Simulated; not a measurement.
# Ca2Mo2O8, r2SCAN with spin-orbit coupling: a self-consistent calculation at fixed positions

Program: an electronic-structure code (development build), plane waves with its own PAW datasets. The cell matches entry 8100225 of the Crystallography Open Database, at 1.000 times its volume per atom.

## Input

Lengths are in Å, energies in eV and positions fractional. Keys for the starting density, mixing and convergence are left out.

```yaml
crystal:
  lattice:
    - [-2.55976, 5.38415, 2.55384]
    - [2.47444, -5.38415, 2.55384]
    - [2.55976, 5.38415, -2.55384]
  atoms:
    - { symbol: Ca, position: [0.6117, 0.25, 0.8617] }
    - { symbol: Ca, position: [0.3883, 0.75, 0.1383] }
    - { symbol: Mo, position: [0.1216, 0.25, 0.3716] }
    - { symbol: Mo, position: [0.8784, 0.75, 0.6284] }
    - { symbol: O, position: [0.1755, 0.118, 0.8695] }
    - { symbol: O, position: [0.7515, 0.382, 0.5575] }
    - { symbol: O, position: [0.8245, 0.882, 0.1305] }
    - { symbol: O, position: [0.2485, 0.618, 0.4425] }
    - { symbol: O, position: [0.0418, 0.324, 0.7178] }
    - { symbol: O, position: [0.3938, 0.176, 0.2178] }
    - { symbol: O, position: [0.9582, 0.676, 0.2822] }
    - { symbol: O, position: [0.6062, 0.824, 0.7822] }
kpoints:
  mp_grid: { grid: [4, 5, 4], shift: [0.0, 0.0, 0.5] }
magnetization:
  noncollinear: true
  spin_orbit: true
scf:
  occupations: { method: fermi_dirac }
hamiltonian:
  pseudopotentials: { kind: paw_fr }
  xc: r2scan
basis:
  ecutwfc: 500
```

## Result

- Free energy: -18122.5267 eV per cell, -1510.2106 eV per atom (its zero depends on the PAW datasets)
- Energy extrapolated to zero smearing: -18122.5267 eV per cell
- Valence electrons: 96
- k-points at the start of the run: 40
- Spin: spinor wavefunctions, with every site's spin moment under 0.01 μB

Electrons near each atom are the smooth valence density's integral over a sphere (radii in Å: Ca 1.40, Mo 1.40, O 0.95). The spheres may overlap, only waves up to 11 Å⁻¹ are summed, and the values aren't ionic charges.

| Atom | Electrons |
|---|---|
| Ca 1 | 8.62 |
| Ca 2 | 8.62 |
| Mo 3 | 15.08 |
| Mo 4 | 15.08 |
| O 5 | 6.05 |
| O 6 | 6.05 |
| O 7 | 6.05 |
| O 8 | 6.05 |
| O 9 | 5.74 |
| O 10 | 5.74 |
| O 11 | 5.74 |
| O 12 | 5.74 |

Long-wave Fourier components of the smooth valence density, as the integral over the cell of the density times exp(-iG·r), in electrons:

| h k l | d, Å | Re | Im |
|---|---|---|---|
| 1 -1 1 | 5.384 | 2.71 | 0.00 |
| 1 0 0 | 4.615 | 10.4 | 0.00 |
| 0 1 -1 | 4.615 | 10.4 | 0.00 |
| 0 0 1 | 4.560 | -7.25 | 0.00 |
| 1 -1 0 | 4.560 | 7.25 | 0.00 |
| 0 1 -2 | 3.002 | -27.2 | 0.00 |
| 2 -1 0 | 3.002 | 27.2 | 0.00 |
| 1 0 1 | 2.967 | -26.8 | 0.00 |
| 1 -2 1 | 2.967 | 26.8 | 0.00 |
| 2 -1 1 | 2.937 | -5.37 | 0.00 |
| 1 -2 2 | 2.937 | -5.37 | 0.00 |
| 1 -1 2 | 2.922 | -7.74 | 0.00 |
| 2 -2 1 | 2.922 | 7.74 | 0.00 |
| 2 -2 2 | 2.692 | -1.35 | 0.00 |

This state isn't known to be the ground state.
